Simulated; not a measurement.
# Co6W2, PBE: a self-consistent calculation at fixed positions

Program: an electronic-structure code (development build), plane waves with its own PAW datasets. The cell is strained, with displaced atoms. It was generated, and needn't be a real material.

## Input

Lengths are in Å, energies in eV and positions fractional. Keys for the starting density, mixing and convergence are left out.

```yaml
crystal:
  lattice:
    - [2.462227, 4.368629, -0.002862]
    - [-2.437976, 4.354627, -0.014963]
    - [0.009738, -0.008281, 4.042365]
  atoms:
    - { symbol: Co, position: [0.865541, 0.814737, 0.238343] }
    - { symbol: Co, position: [0.177092, 0.645686, 0.777206] }
    - { symbol: Co, position: [0.363962, 0.820088, 0.248565] }
    - { symbol: Co, position: [0.129409, 0.195143, 0.748079] }
    - { symbol: Co, position: [0.867323, 0.313994, 0.257554] }
    - { symbol: Co, position: [0.665701, 0.187243, 0.738668] }
    - { symbol: W, position: [0.304931, 0.330791, 0.22436] }
    - { symbol: W, position: [0.656471, 0.65645, 0.735002] }
kpoints:
  mp_grid: { grid: [4, 4, 5], shift: [0.0, 0.0, 0.5] }
magnetization:
  spin_polarized: false
scf:
  occupations: { method: fermi_dirac }
  lower_state_search: "off"
hamiltonian:
  pseudopotentials: { kind: paw }
  xc: pbe
basis:
  ecutwfc: 420
```

## Result

- Free energy: -51525.0680 eV per cell, -6440.6335 eV per atom (its zero depends on the PAW datasets)
- Energy extrapolated to zero smearing: -51524.9357 eV per cell
- Valence electrons: 130
- k-points at the start of the run: 42
- Spin: not polarised

Electrons near each atom are the smooth valence density's integral over a sphere (radii in Å: Co 1.39, W 1.40). The spheres may overlap, only waves up to 11 Å⁻¹ are summed, and the values aren't ionic charges.

| Atom | Electrons |
|---|---|
| Co 1 | 17.55 |
| Co 2 | 17.69 |
| Co 3 | 17.63 |
| Co 4 | 17.75 |
| Co 5 | 17.76 |
| Co 6 | 17.52 |
| W 7 | 13.19 |
| W 8 | 13.09 |

Long-wave Fourier components of the smooth valence density, as its integral over the cell times exp(-iG·r), in electrons:

| h k l | d, Å | Re | Im |
|---|---|---|---|
| 1 1 0 | 4.362 | 3.90 | -3.42 |
| 1 0 0 | 4.282 | 10.1 | -1.49 |
| 0 1 0 | 4.262 | -2.53 | -2.87 |
| 0 0 1 | 4.042 | 2.39 | -0.11 |
| 1 1 -1 | 2.971 | 8.80 | -0.20 |
| 1 1 1 | 2.959 | -10.1 | 8.48 |
| 1 0 1 | 2.943 | 7.31 | -6.40 |
| 0 1 -1 | 2.942 | -14.0 | 7.00 |
| 1 0 -1 | 2.936 | -4.50 | -1.77 |
| 0 1 1 | 2.924 | 11.5 | -1.84 |
| 2 1 0 | 2.507 | -10.7 | 4.54 |
| 1 2 0 | 2.494 | -11.4 | -2.33 |
| 1 -1 0 | 2.450 | -11.4 | 9.33 |
| 2 2 0 | 2.181 | -39.2 | 1.75 |

This state isn't known to be the ground state.
